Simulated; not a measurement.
# RuNaO2SrHSiGa, r2SCAN: a self-consistent calculation at fixed positions

Program: an electronic-structure code (development build), plane waves with its own PAW datasets. The cell is a stack of two films. It was generated, and needn't be a real material.

## Input

Lengths are in Å, energies in eV and positions fractional. Keys for the starting density, mixing and convergence are left out.

```yaml
crystal:
  lattice:
    - [3.558399, 0.057168, 0.01965]
    - [-0.086434, -5.350796, 0.010928]
    - [0.0373, -0.01372, 6.729637]
  atoms:
    - { symbol: Ru, position: [0.66084, 0.327381, 0.246441] }
    - { symbol: Na, position: [0.139812, 0.807062, 0.249869] }
    - { symbol: O, position: [0.64347, 0.588882, 0.075779] }
    - { symbol: O, position: [0.128803, 0.166237, 0.097895] }
    - { symbol: Sr, position: [0.12337, 0.779569, 0.831678] }
    - { symbol: H, position: [0.12799, 0.651845, 0.44147] }
    - { symbol: Si, position: [0.605464, 0.233821, 0.645636] }
    - { symbol: Ga, position: [0.097426, 0.334556, 0.443563] }
kpoints:
  mp_grid: { grid: [5, 4, 3], shift: [0.0, 0.5, 0.0] }
magnetization:
  spin_polarized: true
scf:
  occupations: { method: fermi_dirac, width: 0.0599 }
hamiltonian:
  pseudopotentials: { kind: paw }
  xc: r2scan
basis:
  ecutwfc: 500
```

## Result

- Free energy: -16512.8375 eV per cell, -2064.1047 eV per atom (its zero depends on the PAW datasets)
- Energy extrapolated to zero smearing: -16512.8213 eV per cell
- Valence electrons: 65
- k-points at the start of the run: 30
- Spin: collinear
- Total spin moment of the cell: about 1.8 μB

Electrons near each atom are the smooth valence density's integral over a sphere (radii in Å: Ru 1.40, Na 1.40, O 0.95, Sr 1.40, H 0.66, Si 1.40, Ga 1.40). The spheres may overlap, only waves up to 11 Å⁻¹ are summed, and the values aren't ionic charges. The spin moments are the program's own, from other spheres that don't overlap.

| Atom | Electrons | Spin moment, μB |
|---|---|---|
| Ru 1 | 15.73 | 0.81 |
| Na 2 | 8.75 | 0.00 |
| O 3 | 5.73 | 0.18 |
| O 4 | 5.56 | 0.20 |
| Sr 5 | 8.00 | 0.01 |
| H 6 | 0.71 | 0.02 |
| Si 7 | 3.33 | -0.01 |
| Ga 8 | 13.28 | 0.01 |

Long-wave Fourier components of the smooth valence density, as its integral over the cell times exp(-iG·r), in electrons:

| h k l | d, Å | Re | Im |
|---|---|---|---|
| 0 0 1 | 6.729 | 0.12 | -23.3 |
| 0 1 0 | 5.349 | -10.0 | -10.9 |
| 0 1 1 | 4.196 | -7.60 | 17.5 |
| 0 1 -1 | 4.178 | 15.6 | 4.00 |
| 1 0 0 | 3.557 | 10.4 | -4.98 |
| 0 0 2 | 3.365 | -8.10 | 1.09 |
| 1 0 1 | 3.159 | -2.04 | 3.79 |
| 1 0 -1 | 3.130 | -8.56 | 4.17 |
| 1 -1 0 | 3.007 | -2.88 | -10.2 |
| 1 1 0 | 2.919 | 10.9 | -5.43 |
| 0 1 2 | 2.854 | -5.37 | -6.93 |
| 0 1 -2 | 2.842 | -1.90 | -3.65 |
| 1 -1 1 | 2.752 | -0.82 | -9.00 |
| 1 -1 -1 | 2.738 | 13.0 | -10.9 |

This state isn't known to be the ground state.
